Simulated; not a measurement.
# Ba4Ge2Ga2N2, BLYP: a self-consistent calculation at fixed positions

Program: an electronic-structure code (development build), plane waves with its own PAW datasets. The cell is strained, with displaced atoms. It was generated, and needn't be a real material.

## Input

Lengths are in Å, energies in eV and positions fractional. Keys for the starting density, mixing and convergence are left out.

```yaml
crystal:
  lattice:
    - [7.741558, -0.246909, -0.082815]
    - [-0.143397, 4.300652, 0.065417]
    - [-3.317721, 0.239551, 8.857696]
  atoms:
    - { symbol: Ba, position: [0.761906, 0.272733, 0.045592] }
    - { symbol: Ba, position: [0.206803, 0.72894, 0.956149] }
    - { symbol: Ba, position: [0.834132, 0.222004, 0.632145] }
    - { symbol: Ba, position: [0.179834, 0.725828, 0.387748] }
    - { symbol: Ge, position: [0.339325, 0.263024, 0.705369] }
    - { symbol: Ge, position: [0.651899, 0.722797, 0.295518] }
    - { symbol: Ga, position: [0.452293, 0.250036, 0.249717] }
    - { symbol: Ga, position: [0.516626, 0.729104, 0.75788] }
    - { symbol: "N", position: [0.187796, 0.256201, 0.194122] }
    - { symbol: "N", position: [0.814037, 0.76135, 0.802076] }
kpoints:
  mp_grid: { grid: [3, 4, 2], shift: [0.5, 0.0, 0.5] }
magnetization:
  spin_polarized: false
scf:
  occupations: { method: methfessel_paxton, width: 0.1738 }
  lower_state_search: "off"
hamiltonian:
  pseudopotentials: { kind: paw }
  xc: blyp
basis:
  ecutwfc: 420
```

## Result

- Free energy: -40845.4757 eV per cell, -4084.5476 eV per atom (its zero depends on the PAW datasets)
- Energy extrapolated to zero smearing: -40845.4764 eV per cell
- Valence electrons: 104
- k-points at the start of the run: 12
- Spin: not polarised

Electrons near each atom are the smooth valence density's integral over a sphere (radii in Å: Ba 1.40, Ge 1.40, Ga 1.40, N 1.02). The spheres may overlap, only waves up to 11 Å⁻¹ are summed, and the values aren't ionic charges.

| Atom | Electrons |
|---|---|
| Ba 1 | 7.34 |
| Ba 2 | 7.36 |
| Ba 3 | 7.40 |
| Ba 4 | 7.36 |
| Ge 5 | 12.99 |
| Ge 6 | 12.90 |
| Ga 7 | 12.27 |
| Ga 8 | 12.09 |
| N 9 | 4.67 |
| N 10 | 4.62 |

Long-wave Fourier components of the smooth valence density, as its integral over the cell times exp(-iG·r), in electrons:

| h k l | d, Å | Re | Im |
|---|---|---|---|
| 0 0 1 | 8.819 | 0.60 | 0.73 |
| 1 0 0 | 7.214 | -24.2 | -2.72 |
| 1 0 -1 | 6.936 | -0.13 | -0.31 |
| 1 0 1 | 4.802 | 4.89 | 1.92 |
| 1 0 -2 | 4.561 | 30.5 | 2.42 |
| 0 0 2 | 4.409 | -37.9 | 0.79 |
| 0 1 0 | 4.293 | -5.58 | -0.17 |
| 0 1 1 | 3.905 | -3.45 | 1.18 |
| 2 0 -1 | 3.859 | 18.7 | -2.67 |
| 0 1 -1 | 3.815 | 2.43 | -1.17 |
| 1 -1 -1 | 3.773 | 4.24 | -1.08 |
| 1 -1 0 | 3.773 | 14.8 | 1.00 |
| 1 1 0 | 3.610 | -9.46 | 0.60 |
| 2 0 0 | 3.607 | -9.72 | 1.95 |

This state isn't known to be the ground state.
